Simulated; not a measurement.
# Al4Co4Ce4, PBE: a self-consistent calculation at fixed positions

Program: an electronic-structure code (development build), plane waves with its own PAW datasets. The cell is a known structure type with other elements put in, then strained and with its atoms displaced. It was generated, and needn't be a real material.

## Input

Lengths are in Å, energies in eV and positions fractional. Keys for the starting density, mixing and convergence are left out.

```yaml
crystal:
  lattice:
    - [6.857405, -0.040251, -0.104423]
    - [-0.024977, 4.352793, 0.106909]
    - [-0.112757, 0.186033, 7.696018]
  atoms:
    - { symbol: Al, position: [0.110128, 0.250574, 0.088926] }
    - { symbol: Al, position: [0.362139, 0.778879, 0.558152] }
    - { symbol: Al, position: [0.647819, 0.242103, 0.425771] }
    - { symbol: Al, position: [0.847945, 0.721457, 0.937785] }
    - { symbol: Co, position: [0.317178, 0.250858, 0.364655] }
    - { symbol: Co, position: [0.21601, 0.754262, 0.928995] }
    - { symbol: Co, position: [0.79044, 0.240638, 0.090237] }
    - { symbol: Co, position: [0.722752, 0.715652, 0.603433] }
    - { symbol: Ce, position: [0.012563, 0.258358, 0.680735] }
    - { symbol: Ce, position: [0.458742, 0.753435, 0.17941] }
    - { symbol: Ce, position: [0.529332, 0.20596, 0.836737] }
    - { symbol: Ce, position: [0.995217, 0.807017, 0.33561] }
kpoints:
  mp_grid: { grid: [3, 4, 3], shift: [0.5, 0.0, 0.5] }
magnetization:
  spin_polarized: false
scf:
  occupations: { method: fermi_dirac }
  lower_state_search: "off"
hamiltonian:
  pseudopotentials: { kind: paw }
  xc: pbe
basis:
  ecutwfc: 420
```

## Result

- Free energy: -48960.7044 eV per cell, -4080.0587 eV per atom (its zero depends on the PAW datasets)
- Energy extrapolated to zero smearing: -48960.3774 eV per cell
- Valence electrons: 128
- k-points at the start of the run: 19
- Spin: not polarised

Electrons near each atom are the smooth valence density's integral over a sphere (radii in Å: Al 1.40, Co 1.39, Ce 1.40). The spheres may overlap, only waves up to 11 Å⁻¹ are summed, and the values aren't ionic charges.

| Atom | Electrons |
|---|---|
| Al 1 | 2.49 |
| Al 2 | 2.19 |
| Al 3 | 2.27 |
| Al 4 | 2.28 |
| Co 5 | 16.83 |
| Co 6 | 16.70 |
| Co 7 | 16.89 |
| Co 8 | 16.68 |
| Ce 9 | 9.39 |
| Ce 10 | 9.57 |
| Ce 11 | 9.46 |
| Ce 12 | 9.47 |

Long-wave Fourier components of the smooth valence density, as its integral over the cell times exp(-iG·r), in electrons:

| h k l | d, Å | Re | Im |
|---|---|---|---|
| 0 0 1 | 7.687 | 4.71 | -4.71 |
| 1 0 0 | 6.855 | -1.18 | 0.33 |
| 1 0 -1 | 5.192 | 8.65 | -6.26 |
| 1 0 1 | 5.043 | -6.71 | -0.54 |
| 0 1 0 | 4.349 | 2.51 | -0.53 |
| 0 1 1 | 3.866 | -9.18 | -4.64 |
| 0 0 2 | 3.843 | 5.19 | 0.01 |
| 0 1 -1 | 3.709 | 15.6 | 1.33 |
| 1 -1 0 | 3.690 | -2.53 | -4.41 |
| 1 1 0 | 3.655 | 3.69 | -0.29 |
| 2 0 0 | 3.427 | -25.1 | 6.81 |
| 1 -1 -1 | 3.403 | -41.9 | 7.07 |
| 1 0 -2 | 3.395 | -39.5 | 7.67 |
| 1 1 1 | 3.333 | 42.9 | -3.09 |

This state isn't known to be the ground state.
